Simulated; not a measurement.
# CuCoAs2, HSE06: a self-consistent calculation at fixed positions

Program: an electronic-structure code (development build), plane waves with its own PAW datasets. The cell is a known structure type with other elements put in, at an estimated volume. It was generated, and needn't be a real material.

## Input

Lengths are in Å, energies in eV and positions fractional. Keys for the starting density, mixing and convergence are left out.

```yaml
crystal:
  lattice:
    - [0.824931, -3.345901, 0.0]
    - [0.824931, -1.571254, -2.954019]
    - [6.373, 3.345901, 0.0]
  atoms:
    - { symbol: Cu, position: [0.0, 0.0, 0.0] }
    - { symbol: Co, position: [0.0, 0.5, 0.5] }
    - { symbol: As, position: [0.222, 0.889, 0.333] }
    - { symbol: As, position: [0.778, 0.111, 0.667] }
kpoints:
  mp_grid: { grid: [4, 4, 2], shift: [0, 0, 0] }
magnetization:
  spin_polarized: false
scf:
  occupations: { method: fermi_dirac }
hamiltonian:
  pseudopotentials: { kind: paw }
  xc: hse06
basis:
  ecutwfc: 420
```

## Result

The hybrid ran on the mesh above. Its free energy and density were then corrected to a 6×6×3 mesh, by adding the change that a PBE run showed between the two meshes.

- Free energy: -21461.8252 eV per cell, -5365.4563 eV per atom (its zero depends on the PAW datasets)
- Valence electrons: 66
- k-points at the start of the run: 14
- Spin: not polarised

Electrons near each atom are the smooth valence density's integral over a sphere (radii in Å: Cu 1.40, Co 1.39, As 1.40). The spheres may overlap, only waves up to 11 Å⁻¹ are summed, and the values aren't ionic charges.

| Atom | Electrons |
|---|---|
| Cu 1 | 18.40 |
| Co 2 | 17.46 |
| As 3 | 14.28 |
| As 4 | 14.28 |

Long-wave Fourier components of the smooth valence density, as its integral over the cell times exp(-iG·r), in electrons:

| h k l | d, Å | Re | Im |
|---|---|---|---|
| 0 0 1 | 6.918 | -11.7 | 0.00 |
| 0 0 2 | 3.459 | 18.0 | 0.00 |
| 0 1 0 | 2.954 | 17.1 | 0.00 |
| 1 1 0 | 2.954 | 17.1 | 0.00 |
| 1 0 -1 | 2.954 | 17.1 | 0.00 |
| 0 1 1 | 2.868 | 30.1 | 0.00 |
| 1 1 -1 | 2.868 | 30.1 | 0.00 |
| 1 0 0 | 2.868 | 30.1 | 0.00 |
| 0 1 -1 | 2.587 | 8.33 | 0.00 |
| 1 0 -2 | 2.587 | 8.31 | 0.00 |
| 1 1 1 | 2.587 | 8.33 | 0.00 |
| 1 1 -2 | 2.423 | -14.1 | 0.00 |
| 0 1 2 | 2.423 | -14.1 | 0.00 |
| 1 0 1 | 2.423 | -14.1 | 0.00 |

This state isn't known to be the ground state.
